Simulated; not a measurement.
# KAs2Sc, r2SCAN: a self-consistent calculation at fixed positions

Program: an electronic-structure code (development build), plane waves with its own PAW datasets. The cell is a known structure type with other elements put in, at an estimated volume. It was generated, and needn't be a real material.

## Input

Lengths are in Å, energies in eV and positions fractional. Keys for the starting density, mixing and convergence are left out.

```yaml
crystal:
  lattice:
    - [2.116066, 3.665129, 0.0]
    - [-2.116066, 3.665129, 0.0]
    - [-2.116066, 1.221707, 7.379905]
  atoms:
    - { symbol: K, position: [0.5, 0.0, 0.5] }
    - { symbol: As, position: [0.26018, 0.47964, 0.78054] }
    - { symbol: As, position: [0.73982, 0.52036, 0.21946] }
    - { symbol: Sc, position: [0.0, 0.0, 0.0] }
kpoints:
  mp_grid: { grid: [5, 5, 3], shift: [0.0, 0.0, 0.5] }
magnetization:
  spin_polarized: false
scf:
  occupations: { method: cold, width: 0.1704 }
  lower_state_search: "off"
hamiltonian:
  pseudopotentials: { kind: paw }
  xc: r2scan
basis:
  ecutwfc: 500
```

## Result

- Free energy: -13414.3815 eV per cell, -3353.5954 eV per atom (its zero depends on the PAW datasets)
- Energy extrapolated to zero smearing: -13414.3896 eV per cell
- Valence electrons: 50
- k-points at the start of the run: 24
- Spin: not polarised

Electrons near each atom are the smooth valence density's integral over a sphere (radii in Å: K 1.40, As 1.40, Sc 1.40). The spheres may overlap, only waves up to 11 Å⁻¹ are summed, and the values aren't ionic charges.

| Atom | Electrons |
|---|---|
| K 1 | 7.88 |
| As 2 | 13.92 |
| As 3 | 13.92 |
| Sc 4 | 9.28 |

Long-wave Fourier components of the smooth valence density, as its integral over the cell times exp(-iG·r), in electrons:

| h k l | d, Å | Re | Im |
|---|---|---|---|
| 0 0 1 | 7.380 | 7.15 | 0.00 |
| 0 0 2 | 3.690 | -7.99 | 0.00 |
| 1 1 0 | 3.616 | -0.15 | 0.00 |
| 0 1 1 | 3.616 | -0.15 | 0.00 |
| 1 0 0 | 3.616 | -0.15 | 0.00 |
| 1 1 1 | 3.479 | -9.18 | 0.00 |
| 0 1 0 | 3.479 | -9.18 | 0.00 |
| 1 0 -1 | 3.479 | -9.18 | 0.00 |
| 1 1 -1 | 3.056 | 31.1 | 0.00 |
| 0 1 2 | 3.056 | 31.1 | 0.00 |
| 1 0 1 | 3.056 | 31.1 | 0.00 |
| 0 1 -1 | 2.823 | -4.94 | 0.00 |
| 1 1 2 | 2.823 | -4.94 | 0.00 |
| 1 0 -2 | 2.823 | -4.94 | 0.00 |

This state isn't known to be the ground state.
